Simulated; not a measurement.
# HCl, a composed functional: a self-consistent calculation at fixed positions

Program: an electronic-structure code (development build), plane waves with its own PAW datasets. The cell is a known structure type with other elements put in, at an estimated volume. It was generated, and needn't be a real material.

## Input

Lengths are in Å, energies in eV and positions fractional. Keys for the starting density, mixing and convergence are left out.

```yaml
crystal:
  lattice:
    - [-2.683884, 2.724952, 0.0]
    - [2.683884, 0.0, 2.929323]
    - [2.683884, 2.724952, 0.0]
  atoms:
    - { symbol: H, position: [0.0, 0.0, 0.0] }
    - { symbol: Cl, position: [0.5, 0.0, 0.5] }
kpoints:
  mp_grid: { grid: [3, 4, 3], shift: [0, 0, 0] }
magnetization:
  spin_polarized: false
scf:
  occupations: { method: fermi_dirac }
hamiltonian:
  pseudopotentials: { kind: paw }
  xc:
    exchange: hjs_pbesol
    correlation: pbesol
    exx: { coeff: 0.242, omega: 0.178 }
basis:
  ecutwfc: 420
```

## Result

The hybrid ran on the mesh above. Its free energy and density were then corrected to a 6×6×6 mesh, by adding the change that a PBEsol run showed between the two meshes.

- Free energy: -1079.7161 eV per cell, -539.8580 eV per atom (its zero depends on the PAW datasets)
- Valence electrons: 8
- k-points at the start of the run: 14
- Spin: not polarised

Electrons near each atom are the smooth valence density's integral over a sphere (radii in Å: H 0.66, Cl 1.28). The spheres may overlap, only waves up to 11 Å⁻¹ are summed, and the values aren't ionic charges.

| Atom | Electrons |
|---|---|
| H 1 | 0.23 |
| Cl 2 | 5.97 |

Long-wave Fourier components of the smooth valence density, as its integral over the cell times exp(-iG·r), in electrons:

| h k l | d, Å | Re | Im |
|---|---|---|---|
| 0 0 1 | 3.202 | -3.40 | 0.00 |
| 0 1 1 | 3.202 | -3.40 | 0.00 |
| 1 0 0 | 3.202 | -3.40 | 0.00 |
| 1 -1 0 | 3.202 | -3.40 | 0.00 |
| 0 1 0 | 2.929 | 3.60 | 0.00 |
| 1 0 1 | 2.725 | 3.21 | 0.00 |
| 1 -1 -1 | 2.684 | 3.13 | 0.00 |
| 1 1 1 | 1.995 | 1.48 | 0.00 |
| 1 -1 1 | 1.995 | 1.48 | 0.00 |
| 1 -2 -1 | 1.979 | 1.44 | 0.00 |
| 1 0 -1 | 1.979 | 1.44 | 0.00 |
| 0 1 2 | 1.912 | 1.28 | 0.00 |
| 2 -1 0 | 1.912 | 1.28 | 0.00 |
| 0 1 -1 | 1.739 | -0.59 | 0.00 |

This state isn't known to be the ground state.
